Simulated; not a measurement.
# Te2Sr2S8B2, a composed functional: a self-consistent calculation at fixed positions

Program: an electronic-structure code (development build), plane waves with its own PAW datasets. The cell is a known structure type with other elements put in, at an estimated volume. It was generated, and needn't be a real material.

## Input

Lengths are in Å, energies in eV and positions fractional. Keys for the starting density, mixing and convergence are left out.

```yaml
crystal:
  lattice:
    - [0.0, 6.164897, 0.0]
    - [7.397541, -3.082449, 0.0]
    - [1.500819, 0.0, -7.308804]
  atoms:
    - { symbol: Te, position: [0.4535, 0.907, 0.2573] }
    - { symbol: Te, position: [0.5465, 0.093, 0.7427] }
    - { symbol: Sr, position: [0.81908, 0.63816, 0.69226] }
    - { symbol: Sr, position: [0.18092, 0.36184, 0.30774] }
    - { symbol: S, position: [0.3411, 0.6822, 0.5497] }
    - { symbol: S, position: [0.6589, 0.3178, 0.4503] }
    - { symbol: S, position: [0.9657, 0.9314, 0.3195] }
    - { symbol: S, position: [0.0343, 0.0686, 0.6805] }
    - { symbol: S, position: [0.61098, 0.71916, 0.0688] }
    - { symbol: S, position: [0.89182, 0.28084, 0.9312] }
    - { symbol: S, position: [0.38902, 0.28084, 0.9312] }
    - { symbol: S, position: [0.10818, 0.71916, 0.0688] }
    - { symbol: B, position: [0.8969, 0.7938, 0.1556] }
    - { symbol: B, position: [0.1031, 0.2062, 0.8444] }
kpoints:
  mp_grid: { grid: [3, 3, 3], shift: [0.0, 0.5, 0.0] }
magnetization:
  spin_polarized: false
scf:
  occupations: { method: fermi_dirac, width: 0.0266 }
  lower_state_search: "off"
hamiltonian:
  pseudopotentials: { kind: paw }
  xc: { exchange: b88, correlation: pbe }
basis:
  ecutwfc: 420
```

## Result

- Free energy: -28683.0287 eV per cell, -2048.7878 eV per atom (its zero depends on the PAW datasets)
- Energy extrapolated to zero smearing: -28683.0118 eV per cell
- Valence electrons: 106
- k-points at the start of the run: 10
- Spin: not polarised

Electrons near each atom are the smooth valence density's integral over a sphere (radii in Å: Te 1.40, Sr 1.40, S 1.32, B 1.15). The spheres may overlap, only waves up to 11 Å⁻¹ are summed, and the values aren't ionic charges.

| Atom | Electrons |
|---|---|
| Te 1 | 13.92 |
| Te 2 | 13.92 |
| Sr 3 | 7.93 |
| Sr 4 | 7.93 |
| S 5 | 5.23 |
| S 6 | 5.23 |
| S 7 | 5.54 |
| S 8 | 5.54 |
| S 9 | 5.49 |
| S 10 | 5.49 |
| S 11 | 5.49 |
| S 12 | 5.49 |
| B 13 | 3.51 |
| B 14 | 3.51 |

Long-wave Fourier components of the smooth valence density, as its integral over the cell times exp(-iG·r), in electrons:

| h k l | d, Å | Re | Im |
|---|---|---|---|
| 0 0 1 | 7.309 | 0.13 | 0.00 |
| 0 1 0 | 7.246 | 15.6 | 0.00 |
| 0 1 1 | 5.757 | 16.5 | 0.00 |
| 1 0 0 | 5.673 | -11.1 | 0.00 |
| 1 -1 0 | 5.673 | -11.1 | 0.00 |
| 0 1 -1 | 4.695 | -15.3 | 0.00 |
| 1 0 1 | 4.663 | -10.6 | 0.00 |
| 1 -1 -1 | 4.663 | -10.6 | 0.00 |
| 1 0 -1 | 4.320 | 13.8 | 0.00 |
| 1 -1 1 | 4.320 | 13.8 | 0.00 |
| 1 1 0 | 3.803 | -13.7 | 0.00 |
| 1 -2 0 | 3.803 | -13.7 | 0.00 |
| 0 0 2 | 3.654 | -21.0 | 0.00 |
| 0 2 0 | 3.623 | -8.94 | 0.00 |

This state isn't known to be the ground state.
